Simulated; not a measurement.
# Sb2Pt2Eu2, r2SCAN: a self-consistent calculation at fixed positions

Program: an electronic-structure code (development build), plane waves with its own PAW datasets. The cell is a slab in vacuum. It was generated, and needn't be a real material.

## Input

Lengths are in Å, energies in eV and positions fractional. Keys for the starting density, mixing and convergence are left out.

```yaml
crystal:
  lattice:
    - [4.718907, 0.0, 0.0]
    - [-0.047231, -8.593457, 0.0]
    - [0.0, 0.0, 19.7893223]
  atoms:
    - { symbol: Sb, position: [0.584633, 0.239125, 0.5005536], spin: 0.0 }
    - { symbol: Sb, position: [0.096803, 0.742162, 0.57047544], spin: 0.0 }
    - { symbol: Pt, position: [0.587072, 0.763532, 0.51749342], spin: 0.0 }
    - { symbol: Pt, position: [0.090661, 0.257632, 0.56941234], spin: 0.0 }
    - { symbol: Eu, position: [0.06559, 0.023328, 0.43627856], spin: 7.0 }
    - { symbol: Eu, position: [0.051726, 0.522447, 0.42952456], spin: 7.0 }
kpoints:
  mp_grid: { grid: [4, 2, 1], shift: [0.5, 0.0, 0.0] }
magnetization:
  spin_polarized: true
scf:
  occupations: { method: fermi_dirac }
hamiltonian:
  pseudopotentials: { kind: paw }
  xc: r2scan
efield:
  axis: 3
  dipole_correction: true
  amplitude: -0.295
basis:
  ecutwfc: 500
```

## Result

- Free energy: -55631.4698 eV per cell, -9271.9116 eV per atom (its zero depends on the PAW datasets)
- Energy extrapolated to zero smearing: -55631.3771 eV per cell
- Valence electrons: 100
- k-points at the start of the run: 4
- Spin: collinear
- Total spin moment of the cell: about 14.4 μB

Electrons near each atom are the smooth valence density's integral over a sphere (radii in Å: Sb 1.40, Pt 1.40, Eu 1.40). The spheres may overlap, only waves up to 11 Å⁻¹ are summed, and the values aren't ionic charges. The spin moments are the program's own, from other spheres that don't overlap.

| Atom | Electrons | Spin moment, μB |
|---|---|---|
| Sb 1 | 13.08 | 0.00 |
| Sb 2 | 13.08 | -0.02 |
| Pt 3 | 16.89 | -0.04 |
| Pt 4 | 16.78 | 0.07 |
| Eu 5 | 14.75 | 6.92 |
| Eu 6 | 14.72 | 6.97 |

Long-wave Fourier components of the smooth valence density, as the integral over the cell of the density times exp(-iG·r), in electrons:

| h k l | d, Å | Re | Im |
|---|---|---|---|
| 0 0 1 | 19.789 | -92.5 | 2.45 |
| 0 0 2 | 9.895 | 72.2 | -4.52 |
| 0 1 0 | 8.594 | 0.91 | -0.12 |
| 0 1 1 | 7.882 | -1.90 | 0.11 |
| 0 1 -1 | 7.882 | -0.67 | -0.13 |
| 0 0 3 | 6.596 | -45.1 | 5.85 |
| 0 1 2 | 6.488 | 3.50 | 0.32 |
| 0 1 -2 | 6.488 | 0.98 | 0.38 |
| 0 1 3 | 5.233 | -5.36 | -1.17 |
| 0 1 -3 | 5.233 | -1.32 | -0.47 |
| 0 0 4 | 4.947 | 17.9 | -6.29 |
| 1 0 0 | 4.719 | 23.1 | -10.1 |
| 1 0 1 | 4.590 | -17.3 | 6.12 |
| 1 0 -1 | 4.590 | -20.4 | 9.77 |

This state isn't known to be the ground state.
